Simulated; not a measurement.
# HgC2O2, r2SCAN: a self-consistent calculation at fixed positions

Program: an electronic-structure code (development build), plane waves with its own PAW datasets. The system is an isolated atom, molecule or cluster in a periodic box.

## Input

Lengths are in Å, energies in eV and positions fractional. Keys for the starting density, mixing and convergence are left out.

```yaml
crystal:
  lattice:
    - [13.557992, 0.0, 0.0]
    - [0.0, 17.219896, 0.0]
    - [0.0, 0.0, 11.80028]
  atoms:
    - { symbol: Hg, position: [0.50420153, 0.497206369, 0.499948432] }
    - { symbol: C, position: [0.445312283, 0.383788434, 0.516153644] }
    - { symbol: O, position: [0.412424118, 0.324719913, 0.526143203] }
    - { symbol: C, position: [0.556655017, 0.611737284, 0.485232394] }
    - { symbol: O, position: [0.587575882, 0.675280087, 0.473856797] }
kpoints:
  mp_grid: { grid: [1, 1, 1], shift: [0.0, 0.0, 0.0] }
magnetization:
  spin_polarized: false
scf:
  occupations: { method: gaussian, width: 0.0438 }
  lower_state_search: "off"
hamiltonian:
  pseudopotentials: { kind: paw }
  xc: r2scan
basis:
  ecutwfc: 500
```

## Result

- Free energy: -15460.0786 eV per cell, -3092.0157 eV per atom (its zero depends on the PAW datasets)
- Energy extrapolated to zero smearing: -15460.0550 eV per cell
- Valence electrons: 40
- k-points at the start of the run: 1
- Spin: not polarised

Electrons near each atom are the smooth valence density's integral over a sphere (radii in Å: Hg 1.40, C 1.06, O 0.95). The spheres may overlap, only waves up to 11 Å⁻¹ are summed, and the values aren't ionic charges.

| Atom | Electrons |
|---|---|
| Hg 1 | 18.59 |
| C 2 | 4.95 |
| O 3 | 6.06 |
| C 4 | 4.63 |
| O 5 | 5.93 |

Long-wave Fourier components of the smooth valence density, as its integral over the cell times exp(-iG·r), in electrons:

| h k l | d, Å | Re | Im |
|---|---|---|---|
| 0 1 0 | 17.220 | -30.9 | -0.38 |
| 1 0 0 | 13.558 | -36.8 | 0.60 |
| 0 0 1 | 11.800 | -38.5 | 0.01 |
| 1 1 0 | 10.652 | 21.7 | -0.21 |
| 1 -1 0 | 10.652 | 36.1 | -0.96 |
| 0 1 1 | 9.734 | 31.9 | 0.37 |
| 0 1 -1 | 9.734 | 27.5 | 0.36 |
| 1 0 1 | 8.901 | 36.7 | -0.58 |
| 1 0 -1 | 8.901 | 34.1 | -0.56 |
| 0 2 0 | 8.610 | 12.8 | 0.64 |
| 1 1 1 | 7.907 | -23.5 | 0.19 |
| 1 1 -1 | 7.907 | -18.4 | 0.20 |
| 1 -1 1 | 7.907 | -33.6 | 0.94 |
| 1 -1 -1 | 7.907 | -36.0 | 0.92 |

This state isn't known to be the ground state.
